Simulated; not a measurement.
# GeRbI3, PBE: a self-consistent calculation at fixed positions

Program: an electronic-structure code (development build), plane waves with its own PAW datasets. The cell matches entry 1535399 of the Crystallography Open Database, at 0.990 times its volume per atom.

## Input

Lengths are in Å, energies in eV and positions fractional. Keys for the starting density, mixing and convergence are left out.

```yaml
crystal:
  lattice:
    - [5.973584, 0.0, 0.0]
    - [0.0, 5.973584, 0.0]
    - [0.0, 0.0, 5.973584]
  atoms:
    - { symbol: Ge, position: [0.0, 0.0, 0.0] }
    - { symbol: Rb, position: [0.5, 0.5, 0.5] }
    - { symbol: I, position: [0.5, 0.0, 0.0] }
    - { symbol: I, position: [0.0, 0.5, 0.0] }
    - { symbol: I, position: [0.0, 0.0, 0.5] }
kpoints:
  mp_grid: { grid: [3, 3, 3], shift: [0.0, 0.0, 0.0] }
magnetization:
  spin_polarized: false
scf:
  occupations: { method: fermi_dirac }
  lower_state_search: "off"
hamiltonian:
  pseudopotentials: { kind: paw }
  xc: pbe
basis:
  ecutwfc: 420
```

## Result

- Free energy: -30105.1995 eV per cell, -6021.0399 eV per atom (its zero depends on the PAW datasets)
- Energy extrapolated to zero smearing: -30105.1995 eV per cell
- Valence electrons: 74
- k-points at the start of the run: 4
- Spin: not polarised

Electrons near each atom are the smooth valence density's integral over a sphere (radii in Å: Ge 1.40, Rb 1.40, I 1.40). The spheres may overlap, only waves up to 11 Å⁻¹ are summed, and the values aren't ionic charges.

| Atom | Electrons |
|---|---|
| Ge 1 | 12.45 |
| Rb 2 | 7.36 |
| I 3 | 15.08 |
| I 4 | 15.08 |
| I 5 | 15.08 |

Long-wave Fourier components of the smooth valence density, as the integral over the cell of the density times exp(-iG·r), in electrons:

| h k l | d, Å | Re | Im |
|---|---|---|---|
| 0 0 1 | 5.974 | 20.0 | 0.00 |
| 0 1 0 | 5.974 | 20.0 | 0.00 |
| 1 0 0 | 5.974 | 20.0 | 0.00 |
| 0 1 1 | 4.224 | 4.03 | 0.00 |
| 0 1 -1 | 4.224 | 4.03 | 0.00 |
| 1 0 1 | 4.224 | 4.03 | 0.00 |
| 1 0 -1 | 4.224 | 4.03 | 0.00 |
| 1 1 0 | 4.224 | 4.03 | 0.00 |
| 1 -1 0 | 4.224 | 4.03 | 0.00 |
| 1 1 1 | 3.449 | -28.5 | 0.00 |
| 1 1 -1 | 3.449 | -28.5 | 0.00 |
| 1 -1 1 | 3.449 | -28.5 | 0.00 |
| 1 -1 -1 | 3.449 | -28.5 | 0.00 |
| 0 0 2 | 2.987 | 43.9 | 0.00 |

This state isn't known to be the ground state.
